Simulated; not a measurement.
# Ba8Hg, r2SCAN: a self-consistent calculation at fixed positions

Program: an electronic-structure code (development build), plane waves with its own PAW datasets. The system is an isolated atom, molecule or cluster in a periodic box.

## Input

Lengths are in Å, energies in eV and positions fractional. Keys for the starting density, mixing and convergence are left out.

```yaml
crystal:
  lattice:
    - [12.318047, 0.0, 0.0]
    - [0.0, 12.318047, 0.0]
    - [0.0, 0.0, 12.318047]
  atoms:
    - { symbol: Ba, position: [0.3272951, 0.3272951, 0.662400174] }
    - { symbol: Ba, position: [0.3272951, 0.3272951, 0.337599826] }
    - { symbol: Ba, position: [0.6727049, 0.3272951, 0.662400174] }
    - { symbol: Ba, position: [0.6727049, 0.3272951, 0.337599826] }
    - { symbol: Ba, position: [0.3272951, 0.6727049, 0.662400174] }
    - { symbol: Ba, position: [0.3272951, 0.6727049, 0.337599826] }
    - { symbol: Ba, position: [0.6727049, 0.6727049, 0.662400174] }
    - { symbol: Ba, position: [0.6727049, 0.6727049, 0.337599826] }
    - { symbol: Hg, position: [0.5, 0.5, 0.5] }
kpoints:
  mp_grid: { grid: [1, 1, 1], shift: [0.0, 0.0, 0.0] }
magnetization:
  spin_polarized: false
scf:
  occupations: { method: cold, width: 0.0106 }
  lower_state_search: "off"
hamiltonian:
  pseudopotentials: { kind: paw }
  xc: r2scan
basis:
  ecutwfc: 500
```

## Result

- Free energy: -61535.5823 eV per cell, -6837.2869 eV per atom (its zero depends on the PAW datasets)
- Energy extrapolated to zero smearing: -61535.5823 eV per cell
- Valence electrons: 100
- k-points at the start of the run: 1
- Spin: not polarised

Electrons near each atom are the smooth valence density's integral over a sphere (radii in Å: Ba 1.40, Hg 1.40). The spheres may overlap, only waves up to 11 Å⁻¹ are summed, and the values aren't ionic charges.

| Atom | Electrons |
|---|---|
| Ba 1 | 7.32 |
| Ba 2 | 7.32 |
| Ba 3 | 7.32 |
| Ba 4 | 7.32 |
| Ba 5 | 7.32 |
| Ba 6 | 7.32 |
| Ba 7 | 7.32 |
| Ba 8 | 7.32 |
| Hg 9 | 18.59 |

Long-wave Fourier components of the smooth valence density, as its integral over the cell times exp(-iG·r), in electrons:

| h k l | d, Å | Re | Im |
|---|---|---|---|
| 0 0 1 | 12.318 | -58.5 | 0.00 |
| 0 1 0 | 12.318 | -54.3 | 0.00 |
| 1 0 0 | 12.318 | -54.3 | 0.00 |
| 0 1 1 | 8.710 | 35.4 | 0.00 |
| 0 1 -1 | 8.710 | 35.4 | 0.00 |
| 1 0 1 | 8.710 | 35.4 | 0.00 |
| 1 0 -1 | 8.710 | 35.4 | 0.00 |
| 1 1 0 | 8.710 | 33.9 | 0.00 |
| 1 -1 0 | 8.710 | 33.9 | 0.00 |
| 1 1 1 | 7.112 | -25.3 | 0.00 |
| 1 1 -1 | 7.112 | -25.3 | 0.00 |
| 1 -1 1 | 7.112 | -25.3 | 0.00 |
| 1 -1 -1 | 7.112 | -25.3 | 0.00 |
| 0 0 2 | 6.159 | -6.29 | 0.00 |

This state isn't known to be the ground state.
